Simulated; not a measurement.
# Ta2S8P2, r2SCAN with spin-orbit coupling: a self-consistent calculation at fixed positions

Program: an electronic-structure code (development build), plane waves with its own PAW datasets. The cell is a known structure type with other elements put in, at an estimated volume. It was generated, and needn't be a real material.

## Input

Lengths are in Å, energies in eV and positions fractional. Keys for the starting density, mixing and convergence are left out.

```yaml
crystal:
  lattice:
    - [5.701864, 0.0, 0.0]
    - [0.0, 5.762846, 0.0]
    - [0.0, 0.0, 9.198194]
  atoms:
    - { symbol: Ta, position: [0.5, 0.0, 0.5] }
    - { symbol: S, position: [0.2, 0.26, 0.125] }
    - { symbol: S, position: [0.8, 0.74, 0.125] }
    - { symbol: S, position: [0.2, 0.74, 0.875] }
    - { symbol: S, position: [0.8, 0.26, 0.875] }
    - { symbol: Ta, position: [0.0, 0.0, 0.0] }
    - { symbol: S, position: [0.74, 0.8, 0.63] }
    - { symbol: S, position: [0.26, 0.2, 0.63] }
    - { symbol: S, position: [0.74, 0.2, 0.37] }
    - { symbol: S, position: [0.26, 0.8, 0.37] }
    - { symbol: P, position: [0.0, 0.5, 0.0] }
    - { symbol: P, position: [0.0, 0.0, 0.5] }
kpoints:
  mp_grid: { grid: [3, 3, 2], shift: [0.5, 0.5, 0.5] }
magnetization:
  noncollinear: true
  spin_orbit: true
scf:
  occupations: { method: fermi_dirac }
hamiltonian:
  pseudopotentials: { kind: paw_fr }
  xc: r2scan
basis:
  ecutwfc: 500
```

## Result

- Free energy: -28605.8983 eV per cell, -2383.8249 eV per atom (its zero depends on the PAW datasets)
- Energy extrapolated to zero smearing: -28605.8891 eV per cell
- Valence electrons: 84
- k-points at the start of the run: 4
- Spin: spinor wavefunctions, with every site's spin moment under 0.01 μB

Electrons near each atom are the smooth valence density's integral over a sphere (radii in Å: Ta 1.40, S 1.32, P 1.39). The spheres may overlap, only waves up to 11 Å⁻¹ are summed, and the values aren't ionic charges.

| Atom | Electrons |
|---|---|
| Ta 1 | 12.20 |
| S 2 | 5.59 |
| S 3 | 5.59 |
| S 4 | 5.59 |
| S 5 | 5.59 |
| Ta 6 | 11.93 |
| S 7 | 5.58 |
| S 8 | 5.58 |
| S 9 | 5.58 |
| S 10 | 5.58 |
| P 11 | 5.24 |
| P 12 | 4.83 |

Long-wave Fourier components of the smooth valence density, as its integral over the cell times exp(-iG·r), in electrons:

| h k l | d, Å | Re | Im |
|---|---|---|---|
| 0 0 1 | 9.198 | 0.49 | 0.00 |
| 0 1 0 | 5.763 | 25.7 | 0.00 |
| 1 0 0 | 5.702 | 11.9 | 0.00 |
| 0 1 1 | 4.883 | -10.9 | 0.00 |
| 0 1 -1 | 4.883 | -10.9 | 0.00 |
| 1 0 1 | 4.846 | 24.0 | 0.00 |
| 1 0 -1 | 4.846 | 24.0 | 0.00 |
| 0 0 2 | 4.599 | 24.1 | 0.00 |
| 1 1 0 | 4.053 | -0.63 | 0.00 |
| 1 -1 0 | 4.053 | -0.63 | 0.00 |
| 1 1 1 | 3.709 | 11.5 | -0.29 |
| 1 1 -1 | 3.709 | 11.5 | 0.29 |
| 1 -1 1 | 3.709 | 11.5 | 0.29 |
| 1 -1 -1 | 3.709 | 11.5 | -0.29 |

This state isn't known to be the ground state.
